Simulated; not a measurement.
# SnH2Cl2, r2SCAN: a self-consistent calculation at fixed positions

Program: an electronic-structure code (development build), plane waves with its own PAW datasets. The system is an isolated atom, molecule or cluster in a periodic box.

## Input

Lengths are in Å, energies in eV and positions fractional. Keys for the starting density, mixing and convergence are left out.

```yaml
crystal:
  lattice:
    - [12.055693, 0.0, 0.0]
    - [0.0, 11.763949, 0.0]
    - [0.0, 0.0, 11.878489]
  atoms:
    - { symbol: Sn, position: [0.544782205, 0.478113055, 0.512988846] }
    - { symbol: H, position: [0.60457743, 0.539857297, 0.626952303] }
    - { symbol: H, position: [0.632435655, 0.376679879, 0.445606682] }
    - { symbol: Cl, position: [0.504480511, 0.623320121, 0.373047697] }
    - { symbol: Cl, position: [0.367564345, 0.382987352, 0.572727643] }
kpoints:
  mp_grid: { grid: [1, 1, 1], shift: [0.0, 0.0, 0.0] }
magnetization:
  spin_polarized: false
scf:
  occupations: { method: gaussian, width: 0.0593 }
  lower_state_search: "off"
hamiltonian:
  pseudopotentials: { kind: paw }
  xc: r2scan
basis:
  ecutwfc: 500
```

## Result

- Free energy: -8239.3360 eV per cell, -1647.8672 eV per atom (its zero depends on the PAW datasets)
- Energy extrapolated to zero smearing: -8239.3360 eV per cell
- Valence electrons: 30
- k-points at the start of the run: 1
- Spin: not polarised

Electrons near each atom are the smooth valence density's integral over a sphere (radii in Å: Sn 1.40, H 0.66, Cl 1.28). The spheres may overlap, only waves up to 11 Å⁻¹ are summed, and the values aren't ionic charges.

| Atom | Electrons |
|---|---|
| Sn 1 | 12.24 |
| H 2 | 0.65 |
| H 3 | 0.62 |
| Cl 4 | 6.17 |
| Cl 5 | 6.14 |

Long-wave Fourier components of the smooth valence density, as its integral over the cell times exp(-iG·r), in electrons:

| h k l | d, Å | Re | Im |
|---|---|---|---|
| 1 0 0 | 12.056 | -25.5 | 0.03 |
| 0 0 1 | 11.879 | -25.5 | -0.46 |
| 0 1 0 | 11.764 | -24.5 | -2.04 |
| 1 0 1 | 8.461 | 23.5 | 1.13 |
| 1 0 -1 | 8.461 | 19.9 | -1.72 |
| 1 1 0 | 8.420 | 18.5 | -0.70 |
| 1 -1 0 | 8.420 | 23.6 | -1.34 |
| 0 1 1 | 8.359 | 26.2 | 2.69 |
| 0 1 -1 | 8.359 | 16.3 | 3.13 |
| 1 1 1 | 6.869 | -21.5 | -2.24 |
| 1 1 -1 | 6.869 | -10.8 | 1.81 |
| 1 -1 1 | 6.869 | -17.2 | 3.45 |
| 1 -1 -1 | 6.869 | -23.4 | 1.53 |
| 2 0 0 | 6.028 | 15.4 | -2.34 |

This state isn't known to be the ground state.
